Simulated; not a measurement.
# CaS2, a composed functional: a self-consistent calculation at fixed positions

Program: an electronic-structure code (development build), plane waves with its own PAW datasets. The cell is a known structure type with other elements put in, then strained and with its atoms displaced. It was generated, and needn't be a real material.

## Input

Lengths are in Å, energies in eV and positions fractional. Keys for the starting density, mixing and convergence are left out.

```yaml
crystal:
  lattice:
    - [4.086545, 0.090792, 0.057005]
    - [-1.964644, 3.440821, -0.049166]
    - [0.076994, -0.032226, 5.685483]
  atoms:
    - { symbol: Ca, position: [0.029147, 0.056152, 0.017769] }
    - { symbol: S, position: [0.353489, 0.628407, 0.401231] }
    - { symbol: S, position: [0.691863, 0.338762, 0.567916] }
kpoints:
  mp_grid: { grid: [5, 5, 3], shift: [0.0, 0.0, 0.0] }
magnetization:
  spin_polarized: false
scf:
  occupations: { method: tetrahedron }
  lower_state_search: "off"
hamiltonian:
  pseudopotentials: { kind: paw }
  xc: { exchange: r2scan, correlation: pbe }
basis:
  ecutwfc: 500
```

## Result

- Free energy: -3633.3721 eV per cell, -1211.1240 eV per atom (its zero depends on the PAW datasets)
- Valence electrons: 22
- k-points at the start of the run: 38
- Spin: not polarised

Electrons near each atom are the smooth valence density's integral over a sphere (radii in Å: Ca 1.40, S 1.32). The spheres may overlap, only waves up to 11 Å⁻¹ are summed, and the values aren't ionic charges.

| Atom | Electrons |
|---|---|
| Ca 1 | 8.24 |
| S 2 | 5.18 |
| S 3 | 5.13 |

Long-wave Fourier components of the smooth valence density, as its integral over the cell times exp(-iG·r), in electrons:

| h k l | d, Å | Re | Im |
|---|---|---|---|
| 0 0 1 | 5.684 | -0.43 | -1.70 |
| 1 0 0 | 3.593 | 2.96 | -0.70 |
| 0 1 0 | 3.483 | 1.83 | -2.54 |
| 1 -1 0 | 3.455 | 3.68 | 1.66 |
| 1 0 1 | 3.062 | 5.17 | -1.62 |
| 1 0 -1 | 3.013 | 9.92 | -1.46 |
| 1 -1 1 | 2.992 | 9.85 | -0.32 |
| 0 1 -1 | 2.987 | 6.04 | -1.34 |
| 0 1 1 | 2.954 | 9.28 | -1.53 |
| 1 -1 -1 | 2.914 | 4.50 | 1.78 |
| 0 0 2 | 2.842 | 7.21 | -0.75 |
| 1 0 2 | 2.249 | 5.10 | -1.57 |
| 1 -1 2 | 2.228 | 1.81 | -0.12 |
| 0 1 -2 | 2.216 | 4.95 | -0.60 |

This state isn't known to be the ground state.
